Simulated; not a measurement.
# W2Al2B2, r2SCAN with spin-orbit coupling: a self-consistent calculation at fixed positions

Program: an electronic-structure code (development build), plane waves with its own PAW datasets. The cell is strained, with displaced atoms. It was generated, and needn't be a real material.

## Input

Lengths are in Å, energies in eV and positions fractional. Keys for the starting density, mixing and convergence are left out.

```yaml
crystal:
  lattice:
    - [3.306243, -0.006051, 0.009569]
    - [1.666262, -7.18487, 0.018449]
    - [-0.009271, 0.006096, -3.184049]
  atoms:
    - { symbol: W, position: [0.889256, 0.181694, 0.755211] }
    - { symbol: W, position: [0.100652, 0.819231, 0.249446] }
    - { symbol: Al, position: [0.300992, 0.392861, 0.26562] }
    - { symbol: Al, position: [0.696142, 0.602091, 0.76054] }
    - { symbol: B, position: [0.44966, 0.082791, 0.254341] }
    - { symbol: B, position: [0.546932, 0.921886, 0.74756] }
kpoints:
  mp_grid: { grid: [6, 3, 6], shift: [0.0, 0.0, 0.0] }
magnetization:
  noncollinear: true
  spin_orbit: true
scf:
  occupations: { method: fermi_dirac }
hamiltonian:
  pseudopotentials: { kind: paw_fr }
  xc: r2scan
basis:
  ecutwfc: 500
```

## Result

- Free energy: -22141.1007 eV per cell, -3690.1834 eV per atom (its zero depends on the PAW datasets)
- Energy extrapolated to zero smearing: -22141.0839 eV per cell
- Valence electrons: 40
- k-points at the start of the run: 56
- Spin: spinor wavefunctions, with every site's spin moment under 0.01 μB

Electrons near each atom are the smooth valence density's integral over a sphere (radii in Å: W 1.40, Al 1.40, B 1.15). The spheres may overlap, only waves up to 11 Å⁻¹ are summed, and the values aren't ionic charges.

| Atom | Electrons |
|---|---|
| W 1 | 12.57 |
| W 2 | 12.53 |
| Al 3 | 2.44 |
| Al 4 | 2.38 |
| B 5 | 3.05 |
| B 6 | 3.03 |

Long-wave Fourier components of the smooth valence density, as its integral over the cell times exp(-iG·r), in electrons:

| h k l | d, Å | Re | Im |
|---|---|---|---|
| 0 1 0 | 7.182 | 11.3 | -0.15 |
| 0 2 0 | 3.591 | -9.19 | 0.03 |
| 1 1 0 | 3.224 | 10.8 | 0.42 |
| 1 0 0 | 3.219 | 9.17 | 0.37 |
| 0 0 1 | 3.184 | 0.20 | 0.00 |
| 0 1 -1 | 2.915 | -11.0 | -0.10 |
| 0 1 1 | 2.907 | 11.1 | -0.15 |
| 1 2 0 | 2.725 | -1.80 | 0.04 |
| 1 -1 0 | 2.716 | -4.10 | -0.15 |
| 0 3 0 | 2.394 | -10.1 | 0.09 |
| 0 2 -1 | 2.387 | -6.85 | -0.13 |
| 0 2 1 | 2.378 | 6.51 | -0.12 |
| 1 1 -1 | 2.273 | -4.58 | -0.20 |
| 1 0 -1 | 2.269 | 6.69 | 0.28 |

This state isn't known to be the ground state.
